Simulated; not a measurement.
# Er2B6Mo2, PBE: a self-consistent calculation at fixed positions

Program: an electronic-structure code (development build), plane waves with its own PAW datasets. The cell is strained, with displaced atoms. It was generated, and needn't be a real material.

## Input

Lengths are in Å, energies in eV and positions fractional. Keys for the starting density, mixing and convergence are left out.

```yaml
crystal:
  lattice:
    - [7.127288, -0.088641, -0.178693]
    - [-0.041139, 3.22159, -0.046505]
    - [-1.278024, -0.06384, 5.214566]
  atoms:
    - { symbol: Er, position: [0.296407, 0.259557, 0.823656], spin: 3.0 }
    - { symbol: Er, position: [0.7068, 0.764077, 0.178615], spin: 3.0 }
    - { symbol: B, position: [0.989647, 0.236902, 0.402276] }
    - { symbol: B, position: [0.002651, 0.749711, 0.58511] }
    - { symbol: Mo, position: [0.773747, 0.240159, 0.685285], spin: 2.0 }
    - { symbol: Mo, position: [0.221525, 0.742783, 0.306609], spin: 2.0 }
    - { symbol: B, position: [0.992807, 0.244233, 0.083416] }
    - { symbol: B, position: [0.99926, 0.726046, 0.906144] }
    - { symbol: B, position: [0.47737, 0.251455, 0.415866] }
    - { symbol: B, position: [0.519627, 0.750709, 0.579376] }
kpoints:
  mp_grid: { grid: [3, 6, 4], shift: [0.5, 0.5, 0.0] }
magnetization:
  spin_polarized: true
scf:
  occupations: { method: fermi_dirac }
hamiltonian:
  pseudopotentials: { kind: paw }
  xc: pbe
basis:
  ecutwfc: 420
```

## Result

- Free energy: -35027.1006 eV per cell, -3502.7101 eV per atom (its zero depends on the PAW datasets)
- Energy extrapolated to zero smearing: -35026.9683 eV per cell
- Valence electrons: 90
- k-points at the start of the run: 36
- Spin: collinear
- Total spin moment of the cell: about 5.3 μB

Electrons near each atom are the smooth valence density's integral over a sphere (radii in Å: Er 1.40, B 1.15, Mo 1.40). The spheres may overlap, only waves up to 11 Å⁻¹ are summed, and the values aren't ionic charges. The spin moments are the program's own, from other spheres that don't overlap.

| Atom | Electrons | Spin moment, μB |
|---|---|---|
| Er 1 | 20.08 | 2.65 |
| Er 2 | 20.12 | 2.65 |
| B 3 | 3.20 | 0.00 |
| B 4 | 3.18 | 0.00 |
| Mo 5 | 12.90 | 0.01 |
| Mo 6 | 12.86 | 0.00 |
| B 7 | 3.25 | 0.00 |
| B 8 | 3.24 | 0.00 |
| B 9 | 3.05 | 0.00 |
| B 10 | 3.06 | 0.00 |

Long-wave Fourier components of the smooth valence density, as its integral over the cell times exp(-iG·r), in electrons:

| h k l | d, Å | Re | Im |
|---|---|---|---|
| 1 0 0 | 6.877 | -1.84 | 0.38 |
| 0 0 1 | 5.179 | 4.01 | -0.43 |
| 1 0 -1 | 4.786 | -13.2 | -0.08 |
| 1 0 1 | 3.696 | 9.21 | -1.09 |
| 2 0 0 | 3.439 | -33.4 | 0.44 |
| 2 0 -1 | 3.291 | 10.9 | 0.01 |
| 0 1 0 | 3.220 | 0.52 | -0.04 |
| 1 -1 0 | 2.952 | 12.5 | 2.38 |
| 1 1 0 | 2.881 | -12.7 | 3.30 |
| 0 1 -1 | 2.772 | -33.7 | 1.33 |
| 0 1 1 | 2.698 | 32.8 | -1.29 |
| 1 1 -1 | 2.679 | -10.5 | 0.23 |
| 1 0 -2 | 2.666 | -25.7 | 0.24 |
| 1 -1 -1 | 2.664 | 9.43 | 0.08 |

This state isn't known to be the ground state. An open f shell has many self-consistent states, and a run often ends in a higher one.
